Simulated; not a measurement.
# Ho2Cl8Y2, a composed functional: a self-consistent calculation at fixed positions

Program: an electronic-structure code (development build), plane waves with its own PAW datasets. The cell is a known structure type with other elements put in, then strained and with its atoms displaced. It was generated, and needn't be a real material.

## Input

Lengths are in Å, energies in eV and positions fractional. Keys for the starting density, mixing and convergence are left out.

```yaml
crystal:
  lattice:
    - [-0.005542, 6.730641, 0.006577]
    - [6.794276, -0.005542, -0.038754]
    - [3.433832, 3.355852, -6.890606]
  atoms:
    - { symbol: Ho, position: [0.359586, 0.104441, 0.782692] }
    - { symbol: Ho, position: [0.625397, 0.883883, 0.241588] }
    - { symbol: Cl, position: [0.882394, 0.705931, 0.088835] }
    - { symbol: Cl, position: [0.164838, 0.044481, 0.607691] }
    - { symbol: Cl, position: [0.5523, 0.213821, 0.093521] }
    - { symbol: Cl, position: [0.745117, 0.364097, 0.588752] }
    - { symbol: Cl, position: [0.128041, 0.33267, 0.904332] }
    - { symbol: Cl, position: [0.815763, 0.929155, 0.44268] }
    - { symbol: Cl, position: [0.474083, 0.774074, 0.898794] }
    - { symbol: Cl, position: [0.291807, 0.635899, 0.38589] }
    - { symbol: "Y", position: [0.885146, 0.633942, 0.740887] }
    - { symbol: "Y", position: [0.118089, 0.375187, 0.22965] }
kpoints:
  mp_grid: { grid: [3, 3, 3], shift: [0.0, 0.0, 0.0] }
magnetization:
  spin_polarized: false
scf:
  occupations: { method: fermi_dirac, width: 0.0202 }
  lower_state_search: standard
hamiltonian:
  pseudopotentials: { kind: paw }
  xc: { exchange: r2scan, correlation: pbe }
basis:
  ecutwfc: 500
```

## Result

- Free energy: -39062.7413 eV per cell, -3255.2284 eV per atom (its zero depends on the PAW datasets)
- Energy extrapolated to zero smearing: -39062.6931 eV per cell
- Valence electrons: 120
- k-points at the start of the run: 14
- Spin: not polarised

Electrons near each atom are the smooth valence density's integral over a sphere (radii in Å: Ho 1.40, Cl 1.28, Y 1.40). The spheres may overlap, only waves up to 11 Å⁻¹ are summed, and the values aren't ionic charges.

| Atom | Electrons |
|---|---|
| Ho 1 | 19.27 |
| Ho 2 | 19.45 |
| Cl 3 | 6.38 |
| Cl 4 | 6.34 |
| Cl 5 | 6.44 |
| Cl 6 | 6.30 |
| Cl 7 | 6.37 |
| Cl 8 | 6.33 |
| Cl 9 | 6.41 |
| Cl 10 | 6.37 |
| Y 11 | 8.73 |
| Y 12 | 8.72 |

Long-wave Fourier components of the smooth valence density, as its integral over the cell times exp(-iG·r), in electrons:

| h k l | d, Å | Re | Im |
|---|---|---|---|
| 0 0 1 | 6.874 | 5.38 | 1.03 |
| 0 1 1 | 6.119 | 15.3 | -0.90 |
| 0 1 0 | 6.063 | 17.3 | 2.95 |
| 1 0 0 | 6.050 | -11.0 | -0.04 |
| 1 0 1 | 6.040 | 11.6 | -1.12 |
| 1 -1 0 | 4.785 | -1.44 | 1.53 |
| 1 1 1 | 4.778 | -0.18 | 0.67 |
| 1 -1 -1 | 3.945 | -44.1 | -2.84 |
| 1 1 2 | 3.936 | 43.4 | 1.08 |
| 1 1 0 | 3.911 | -43.5 | -1.61 |
| 1 -1 1 | 3.910 | 40.5 | 0.29 |
| 0 1 2 | 3.820 | -18.3 | 0.50 |
| 1 0 -1 | 3.792 | -24.2 | -6.29 |
| 1 0 2 | 3.785 | 27.1 | -2.88 |

This state isn't known to be the ground state.
